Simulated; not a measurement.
# Cs2MoCl6, a composed functional: a self-consistent calculation at fixed positions

Program: an electronic-structure code (development build), plane waves with its own PAW datasets. The cell is strained, with displaced atoms. It was generated, and needn't be a real material.

## Input

Lengths are in Å, energies in eV and positions fractional. Keys for the starting density, mixing and convergence are left out.

```yaml
crystal:
  lattice:
    - [-0.041882, 5.232799, 5.242244]
    - [5.169434, 0.036456, 5.163906]
    - [5.221077, 5.206104, -0.015187]
  atoms:
    - { symbol: Cs, position: [0.285539, 0.242109, 0.211309] }
    - { symbol: Cs, position: [0.768193, 0.772753, 0.708176] }
    - { symbol: Mo, position: [0.999147, 0.992116, 0.025181] }
    - { symbol: Cl, position: [0.209926, 0.77786, 0.218564] }
    - { symbol: Cl, position: [0.223363, 0.759833, 0.76113] }
    - { symbol: Cl, position: [0.738073, 0.263364, 0.771263] }
    - { symbol: Cl, position: [0.789576, 0.271674, 0.186067] }
    - { symbol: Cl, position: [0.198112, 0.190588, 0.801145] }
    - { symbol: Cl, position: [0.779652, 0.747222, 0.224273] }
kpoints:
  mp_grid: { grid: [3, 3, 3], shift: [0.0, 0.5, 0.5] }
magnetization:
  spin_polarized: false
scf:
  occupations: { method: fermi_dirac }
  lower_state_search: "off"
hamiltonian:
  pseudopotentials: { kind: paw }
  xc:
    exchange: { pbe: { weight: 1.0, kappa: 1.23, mu: 0.1878 } }
    correlation: lda
basis:
  ecutwfc: 420
```

## Result

- Free energy: -22970.1977 eV per cell, -2552.2442 eV per atom (its zero depends on the PAW datasets)
- Energy extrapolated to zero smearing: -22970.0210 eV per cell
- Valence electrons: 74
- k-points at the start of the run: 14
- Spin: not polarised

Electrons near each atom are the smooth valence density's integral over a sphere (radii in Å: Cs 1.40, Mo 1.40, Cl 1.28). The spheres may overlap, only waves up to 11 Å⁻¹ are summed, and the values aren't ionic charges.

| Atom | Electrons |
|---|---|
| Cs 1 | 6.71 |
| Cs 2 | 6.71 |
| Mo 3 | 13.02 |
| Cl 4 | 6.45 |
| Cl 5 | 6.23 |
| Cl 6 | 6.24 |
| Cl 7 | 6.30 |
| Cl 8 | 6.48 |
| Cl 9 | 6.26 |

Long-wave Fourier components of the smooth valence density, as the integral over the cell of the density times exp(-iG·r), in electrons:

| h k l | d, Å | Re | Im |
|---|---|---|---|
| 1 0 0 | 6.072 | 17.5 | 0.65 |
| 0 0 1 | 6.030 | 18.9 | -1.41 |
| 1 1 1 | 6.007 | 15.7 | -0.30 |
| 0 1 0 | 5.951 | 15.0 | 0.88 |
| 0 1 1 | 5.216 | 10.5 | -4.21 |
| 1 1 0 | 5.210 | 11.7 | -0.65 |
| 1 0 1 | 5.201 | 10.8 | -3.53 |
| 1 0 -1 | 3.719 | 9.91 | -0.33 |
| 2 1 1 | 3.703 | 10.1 | -6.18 |
| 1 1 2 | 3.687 | 8.83 | -1.52 |
| 1 -1 0 | 3.679 | 8.80 | -5.66 |
| 0 1 -1 | 3.659 | 8.68 | -3.62 |
| 1 2 1 | 3.653 | 9.46 | -3.59 |
| 2 1 0 | 3.167 | 7.70 | -1.61 |

This state isn't known to be the ground state.
